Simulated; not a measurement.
# Tl3Pd3Tm3, a composed functional: a self-consistent calculation at fixed positions

Program: an electronic-structure code (development build), plane waves with its own PAW datasets. The cell is disordered. It was generated, and needn't be a real material.

## Input

Lengths are in Å, energies in eV and positions fractional. Keys for the starting density, mixing and convergence are left out.

```yaml
crystal:
  lattice:
    - [4.88719, 0.816984, 0.338503]
    - [0.006476, 6.996038, 0.476044]
    - [0.01082, 0.517944, 5.746744]
  atoms:
    - { symbol: Tl, position: [0.264579, 0.8829, 0.853012] }
    - { symbol: Tl, position: [0.126333, 0.355274, 0.168754] }
    - { symbol: Tl, position: [0.907606, 0.725495, 0.167299] }
    - { symbol: Pd, position: [0.793552, 0.708678, 0.693757] }
    - { symbol: Pd, position: [0.526746, 0.549975, 0.05421] }
    - { symbol: Pd, position: [0.83349, 0.104641, 0.087337] }
    - { symbol: Tm, position: [0.291192, 0.433418, 0.666035] }
    - { symbol: Tm, position: [0.858087, 0.160472, 0.583847] }
    - { symbol: Tm, position: [0.387183, 0.935977, 0.338646] }
kpoints:
  mp_grid: { grid: [4, 3, 3], shift: [0.5, 0.5, 0.0] }
magnetization:
  spin_polarized: false
scf:
  occupations: { method: fermi_dirac }
  lower_state_search: standard
hamiltonian:
  pseudopotentials: { kind: paw }
  xc: { exchange: r2scan, correlation: pbe }
basis:
  ecutwfc: 500
```

## Result

- Free energy: -94086.1983 eV per cell, -10454.0220 eV per atom (its zero depends on the PAW datasets)
- Energy extrapolated to zero smearing: -94085.7475 eV per cell
- Valence electrons: 162
- k-points at the start of the run: 18
- Spin: not polarised

Electrons near each atom are the smooth valence density's integral over a sphere (radii in Å: Tl 1.40, Pd 1.40, Tm 1.40). The spheres may overlap, only waves up to 11 Å⁻¹ are summed, and the values aren't ionic charges.

| Atom | Electrons |
|---|---|
| Tl 1 | 11.60 |
| Tl 2 | 11.67 |
| Tl 3 | 11.64 |
| Pd 4 | 17.35 |
| Pd 5 | 17.50 |
| Pd 6 | 17.46 |
| Tm 7 | 20.92 |
| Tm 8 | 21.01 |
| Tm 9 | 20.99 |

Long-wave Fourier components of the smooth valence density, as its integral over the cell times exp(-iG·r), in electrons:

| h k l | d, Å | Re | Im |
|---|---|---|---|
| 0 1 0 | 6.837 | 4.19 | 2.77 |
| 0 0 1 | 5.688 | 1.66 | 1.67 |
| 1 0 0 | 4.886 | 3.76 | 2.36 |
| 0 1 1 | 4.724 | -9.94 | -7.16 |
| 1 1 0 | 4.313 | 9.01 | -3.20 |
| 0 1 -1 | 4.090 | -11.1 | 27.0 |
| 1 0 1 | 3.820 | -4.20 | 10.1 |
| 1 -1 0 | 3.706 | 10.3 | 28.4 |
| 1 1 1 | 3.703 | -3.61 | 4.43 |
| 1 0 -1 | 3.602 | -0.72 | -0.80 |
| 0 2 0 | 3.418 | 9.63 | -3.82 |
| 1 1 -1 | 3.220 | 28.4 | -6.66 |
| 1 -1 -1 | 3.154 | 18.1 | -23.7 |
| 0 2 1 | 3.139 | 8.83 | -17.7 |

This state isn't known to be the ground state.
